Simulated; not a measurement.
# Lu2Co2AlC, PBE: a self-consistent calculation at fixed positions

Program: an electronic-structure code (development build), plane waves with its own PAW datasets. The cell is a known structure type with other elements put in, at an estimated volume. It was generated, and needn't be a real material.

## Input

Lengths are in Å, energies in eV and positions fractional. Keys for the starting density, mixing and convergence are left out.

```yaml
crystal:
  lattice:
    - [-1.950182, 2.895855, 4.164885]
    - [3.900364, 0.0, 0.0]
    - [1.950182, 2.895855, -4.164885]
  atoms:
    - { symbol: Lu, position: [0.19023, 0.69023, 0.80977] }
    - { symbol: Lu, position: [0.80977, 0.30977, 0.19023] }
    - { symbol: Co, position: [0.292, 0.0, 0.292] }
    - { symbol: Co, position: [0.708, 0.0, 0.708] }
    - { symbol: Al, position: [0.5, 0.5, 0.5] }
    - { symbol: C, position: [0.0, 0.0, 0.0] }
kpoints:
  mp_grid: { grid: [4, 5, 4], shift: [0.0, 0.0, 0.0] }
magnetization:
  spin_polarized: false
scf:
  occupations: { method: cold, width: 0.2078 }
  lower_state_search: "off"
hamiltonian:
  pseudopotentials: { kind: paw }
  xc: pbe
basis:
  ecutwfc: 420
```

## Result

- Free energy: -40507.8979 eV per cell, -6751.3163 eV per atom (its zero depends on the PAW datasets)
- Energy extrapolated to zero smearing: -40507.9014 eV per cell
- Valence electrons: 91
- k-points at the start of the run: 27
- Spin: not polarised

Electrons near each atom are the smooth valence density's integral over a sphere (radii in Å: Lu 1.40, Co 1.39, Al 1.40, C 1.06). The spheres may overlap, only waves up to 11 Å⁻¹ are summed, and the values aren't ionic charges.

| Atom | Electrons |
|---|---|
| Lu 1 | 22.93 |
| Lu 2 | 22.93 |
| Co 3 | 17.64 |
| Co 4 | 17.64 |
| Al 5 | 2.62 |
| C 6 | 4.26 |

Long-wave Fourier components of the smooth valence density, as its integral over the cell times exp(-iG·r), in electrons:

| h k l | d, Å | Re | Im |
|---|---|---|---|
| 0 0 1 | 4.755 | 9.18 | 0.00 |
| 1 0 0 | 4.755 | 9.18 | 0.00 |
| 1 0 -1 | 4.165 | 4.09 | 0.00 |
| 0 1 0 | 3.532 | 15.4 | 0.00 |
| 1 -1 -1 | 3.532 | 15.4 | 0.00 |
| 0 1 1 | 3.235 | -39.5 | 0.00 |
| 1 -1 0 | 3.235 | -39.5 | 0.00 |
| 1 0 1 | 2.896 | 14.9 | 0.00 |
| 0 1 -1 | 2.555 | 18.8 | 0.00 |
| 1 1 0 | 2.555 | 18.8 | 0.00 |
| 1 -1 -2 | 2.555 | 18.8 | 0.00 |
| 2 -1 -1 | 2.555 | 18.8 | 0.00 |
| 1 0 -2 | 2.504 | -31.7 | 0.00 |
| 2 0 -1 | 2.504 | -31.7 | 0.00 |

This state isn't known to be the ground state.
